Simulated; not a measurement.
# BiBa3O, PBE: a self-consistent calculation at fixed positions

Program: an electronic-structure code (development build), plane waves with its own PAW datasets. The cell is a known structure type with other elements put in, at an estimated volume. It was generated, and needn't be a real material.

## Input

Lengths are in Å, energies in eV and positions fractional. Keys for the starting density, mixing and convergence are left out.

```yaml
crystal:
  lattice:
    - [5.445863, 0.0, 0.0]
    - [0.0, 5.445863, 0.0]
    - [0.0, 0.0, 5.445863]
  atoms:
    - { symbol: Bi, position: [0.5, 0.5, 0.5] }
    - { symbol: Ba, position: [0.5, 0.0, 0.0] }
    - { symbol: Ba, position: [0.0, 0.5, 0.0] }
    - { symbol: Ba, position: [0.0, 0.0, 0.5] }
    - { symbol: O, position: [0.0, 0.0, 0.0] }
kpoints:
  mp_grid: { grid: [4, 4, 4], shift: [0.0, 0.0, 0.0] }
magnetization:
  spin_polarized: false
scf:
  occupations: { method: fermi_dirac }
  lower_state_search: "off"
hamiltonian:
  pseudopotentials: { kind: paw }
  xc: pbe
basis:
  ecutwfc: 420
```

## Result

- Free energy: -30817.6751 eV per cell, -6163.5350 eV per atom (its zero depends on the PAW datasets)
- Energy extrapolated to zero smearing: -30817.6390 eV per cell
- Valence electrons: 51
- k-points at the start of the run: 10
- Spin: not polarised

Electrons near each atom are the smooth valence density's integral over a sphere (radii in Å: Bi 1.40, Ba 1.40, O 0.95). The spheres may overlap, only waves up to 11 Å⁻¹ are summed, and the values aren't ionic charges.

| Atom | Electrons |
|---|---|
| Bi 1 | 12.90 |
| Ba 2 | 7.41 |
| Ba 3 | 7.41 |
| Ba 4 | 7.41 |
| O 5 | 5.59 |

Long-wave Fourier components of the smooth valence density, as its integral over the cell times exp(-iG·r), in electrons:

| h k l | d, Å | Re | Im |
|---|---|---|---|
| 0 0 1 | 5.446 | 0.25 | 0.00 |
| 0 1 0 | 5.446 | 0.25 | 0.00 |
| 1 0 0 | 5.446 | 0.25 | 0.00 |
| 0 1 1 | 3.851 | 10.2 | 0.00 |
| 0 1 -1 | 3.851 | 10.2 | 0.00 |
| 1 0 1 | 3.851 | 10.2 | 0.00 |
| 1 0 -1 | 3.851 | 10.2 | 0.00 |
| 1 1 0 | 3.851 | 10.2 | 0.00 |
| 1 -1 0 | 3.851 | 10.2 | 0.00 |
| 1 1 1 | 3.144 | -14.6 | 0.00 |
| 1 1 -1 | 3.144 | -14.6 | 0.00 |
| 1 -1 1 | 3.144 | -14.6 | 0.00 |
| 1 -1 -1 | 3.144 | -14.6 | 0.00 |
| 0 0 2 | 2.723 | 19.8 | 0.00 |

This state isn't known to be the ground state.
